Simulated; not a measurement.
# CoMg7F16, r2SCAN +U: a self-consistent calculation at fixed positions

Program: an electronic-structure code (development build), plane waves with its own PAW datasets. The cell is a crystal's, with a point defect. It was generated, and needn't be a real material.

## Input

Lengths are in Å, energies in eV and positions fractional. Keys for the starting density, mixing and convergence are left out.

```yaml
crystal:
  lattice:
    - [4.64626557, 4.64626557, 0.0]
    - [-4.64626557, 4.64626557, 0.0]
    - [0.0, 0.0, 6.13307056]
  atoms:
    - { symbol: Co, position: [0.0, 0.0, 0.0], spin: 3.0 }
    - { symbol: Mg, position: [0.0, 0.0, 0.5] }
    - { symbol: Mg, position: [0.5, 0.5, 0.0] }
    - { symbol: Mg, position: [0.5, 0.5, 0.5] }
    - { symbol: Mg, position: [0.5, 0.0, 0.25] }
    - { symbol: Mg, position: [0.5, 0.0, 0.75] }
    - { symbol: Mg, position: [0.0, 0.5, 0.25] }
    - { symbol: Mg, position: [0.0, 0.5, 0.75] }
    - { symbol: F, position: [0.304, 0.0, 0.0] }
    - { symbol: F, position: [0.304, 0.0, 0.5] }
    - { symbol: F, position: [0.804, 0.5, 0.0] }
    - { symbol: F, position: [0.804, 0.5, 0.5] }
    - { symbol: F, position: [0.696, 0.0, 0.0] }
    - { symbol: F, position: [0.696, 0.0, 0.5] }
    - { symbol: F, position: [0.196, 0.5, 0.0] }
    - { symbol: F, position: [0.196, 0.5, 0.5] }
    - { symbol: F, position: [0.5, 0.696, 0.25] }
    - { symbol: F, position: [0.5, 0.696, 0.75] }
    - { symbol: F, position: [0.0, 0.196, 0.25] }
    - { symbol: F, position: [0.0, 0.196, 0.75] }
    - { symbol: F, position: [0.5, 0.304, 0.25] }
    - { symbol: F, position: [0.5, 0.304, 0.75] }
    - { symbol: F, position: [0.0, 0.804, 0.25] }
    - { symbol: F, position: [0.0, 0.804, 0.75] }
kpoints:
  mp_grid: { grid: [3, 3, 3], shift: [0.0, 0.0, 0.5] }
magnetization:
  spin_polarized: true
scf:
  occupations: { method: fermi_dirac }
hamiltonian:
  pseudopotentials: { kind: paw }
  xc: r2scan
  hubbard:
    projectors: all-electron-ortho-atomic
    sites: [{ species: Co, l: d, u_eff: 3.14 }]
basis:
  ecutwfc: 500
```

## Result

- Free energy: -31612.9107 eV per cell, -1317.2046 eV per atom (its zero depends on the PAW datasets)
- Energy extrapolated to zero smearing: -31612.9107 eV per cell
- Valence electrons: 199
- k-points at the start of the run: 8
- Spin: collinear
- Total spin moment of the cell: about 3.1 μB

Electrons near each atom are the smooth valence density's integral over a sphere (radii in Å: Co 1.39, Mg 1.40, F 0.96). The spheres may overlap, only waves up to 11 Å⁻¹ are summed, and the values aren't ionic charges. The spin moments are the program's own, from other spheres that don't overlap.

| Atom | Electrons | Spin moment, μB |
|---|---|---|
| Co 1 | 16.63 | 2.64 |
| Mg 2 | 9.79 | 0.00 |
| Mg 3 | 9.78 | 0.00 |
| Mg 4 | 9.78 | 0.00 |
| Mg 5 | 9.78 | 0.00 |
| Mg 6 | 9.78 | 0.00 |
| Mg 7 | 9.78 | 0.00 |
| Mg 8 | 9.78 | 0.00 |
| F 9 | 6.80 | 0.03 |
| F 10 | 6.80 | 0.00 |
| F 11 | 6.80 | 0.00 |
| F 12 | 6.80 | 0.00 |
| F 13 | 6.80 | 0.03 |
| F 14 | 6.80 | 0.00 |
| F 15 | 6.80 | 0.00 |
| F 16 | 6.80 | 0.00 |
| F 17 | 6.80 | 0.00 |
| F 18 | 6.80 | 0.00 |
| F 19 | 6.80 | 0.03 |
| F 20 | 6.80 | 0.03 |
| F 21 | 6.80 | 0.00 |
| F 22 | 6.80 | 0.00 |
| F 23 | 6.80 | 0.03 |
| F 24 | 6.80 | 0.03 |

Eigenvalues of the Hubbard occupation matrices (spin up; spin down):

- Co 1 3d: 1.00 1.00 1.00 1.00 1.00; 0.03 0.08 0.09 1.00 1.00

Long-wave Fourier components of the smooth valence density, as its integral over the cell times exp(-iG·r), in electrons:

| h k l | d, Å | Re | Im |
|---|---|---|---|
| 0 1 0 | 6.571 | 6.61 | 0.00 |
| 1 0 0 | 6.571 | 6.63 | 0.00 |
| 0 0 1 | 6.133 | 6.57 | 0.00 |
| 1 1 0 | 4.646 | 6.27 | 0.00 |
| 1 -1 0 | 4.646 | 6.27 | 0.00 |
| 0 1 1 | 4.484 | 6.18 | 0.00 |
| 0 1 -1 | 4.484 | 6.18 | 0.00 |
| 1 0 1 | 4.484 | 6.22 | 0.00 |
| 1 0 -1 | 4.484 | 6.22 | 0.00 |
| 1 1 1 | 3.704 | 5.87 | 0.00 |
| 1 1 -1 | 3.704 | 5.87 | 0.00 |
| 1 -1 1 | 3.704 | 5.87 | 0.00 |
| 1 -1 -1 | 3.704 | 5.87 | 0.00 |
| 0 2 0 | 3.285 | 74.3 | 0.00 |

This state isn't known to be the ground state.
